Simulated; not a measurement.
# SrMnO3, PBE with spin-orbit coupling: a self-consistent calculation at fixed positions

Program: an electronic-structure code (development build), plane waves with its own PAW datasets. The cell is a known structure type with other elements put in, at an estimated volume. It was generated, and needn't be a real material.

## Input

Lengths are in Å, energies in eV and positions fractional. Keys for the starting density, mixing and convergence are left out.

```yaml
crystal:
  lattice:
    - [3.825415, 0.0, 0.0]
    - [0.0, 3.825415, 0.0]
    - [0.0, 0.0, 3.825415]
  atoms:
    - { symbol: Sr, position: [0.0, 0.0, 0.0] }
    - { symbol: Mn, position: [0.5, 0.5, 0.5], spin: 4.5, spin_axis: [0.0, 0.0, 1.0] }
    - { symbol: O, position: [0.5, 0.5, 0.0] }
    - { symbol: O, position: [0.0, 0.5, 0.5] }
    - { symbol: O, position: [0.5, 0.0, 0.5] }
kpoints:
  mp_grid: { grid: [5, 5, 5], shift: [0.0, 0.0, 0.0] }
magnetization:
  noncollinear: true
  spin_orbit: true
scf:
  occupations: { method: fermi_dirac }
hamiltonian:
  pseudopotentials: { kind: paw_fr }
  xc: pbe
basis:
  ecutwfc: 420
```

## Result

- Free energy: -9149.8908 eV per cell, -1829.9782 eV per atom (its zero depends on the PAW datasets)
- Energy extrapolated to zero smearing: -9149.8660 eV per cell
- Valence electrons: 43
- k-points at the start of the run: 18
- Spin: spinor wavefunctions
- Total spin moment of the cell: about (0.0, 0.0, 3.0) μB

Electrons near each atom are the smooth valence density's integral over a sphere (radii in Å: Sr 1.40, Mn 1.40, O 0.95). The spheres may overlap, only waves up to 11 Å⁻¹ are summed, and the values aren't ionic charges. The spin moments are the program's own, under a smooth weight round each atom that overlaps its neighbours', so an atom can show some of a neighbour's spin and they needn't add up to the total.

| Atom | Electrons | Spin moment (x, y, z), μB |
|---|---|---|
| Sr 1 | 8.10 | 0.00, 0.00, 0.01 |
| Mn 2 | 15.68 | 0.00, 0.00, 2.50 |
| O 3 | 5.71 | 0.00, 0.00, 0.36 |
| O 4 | 5.71 | 0.00, 0.00, 0.36 |
| O 5 | 5.71 | 0.00, 0.00, 0.36 |

Long-wave Fourier components of the smooth valence density, as its integral over the cell times exp(-iG·r), in electrons:

| h k l | d, Å | Re | Im |
|---|---|---|---|
| 0 0 1 | 3.825 | -10.6 | 0.00 |
| 0 1 0 | 3.825 | -10.6 | 0.00 |
| 1 0 0 | 3.825 | -10.6 | 0.00 |
| 0 1 1 | 2.705 | 9.39 | 0.00 |
| 0 1 -1 | 2.705 | 9.39 | 0.00 |
| 1 0 1 | 2.705 | 9.39 | 0.00 |
| 1 0 -1 | 2.705 | 9.39 | 0.00 |
| 1 1 0 | 2.705 | 9.39 | 0.00 |
| 1 -1 0 | 2.705 | 9.39 | 0.00 |
| 1 1 1 | 2.209 | 5.03 | 0.00 |
| 1 1 -1 | 2.209 | 5.03 | 0.00 |
| 1 -1 1 | 2.209 | 5.03 | 0.00 |
| 1 -1 -1 | 2.209 | 5.03 | 0.00 |
| 0 0 2 | 1.913 | 17.6 | 0.00 |

This state isn't known to be the ground state.
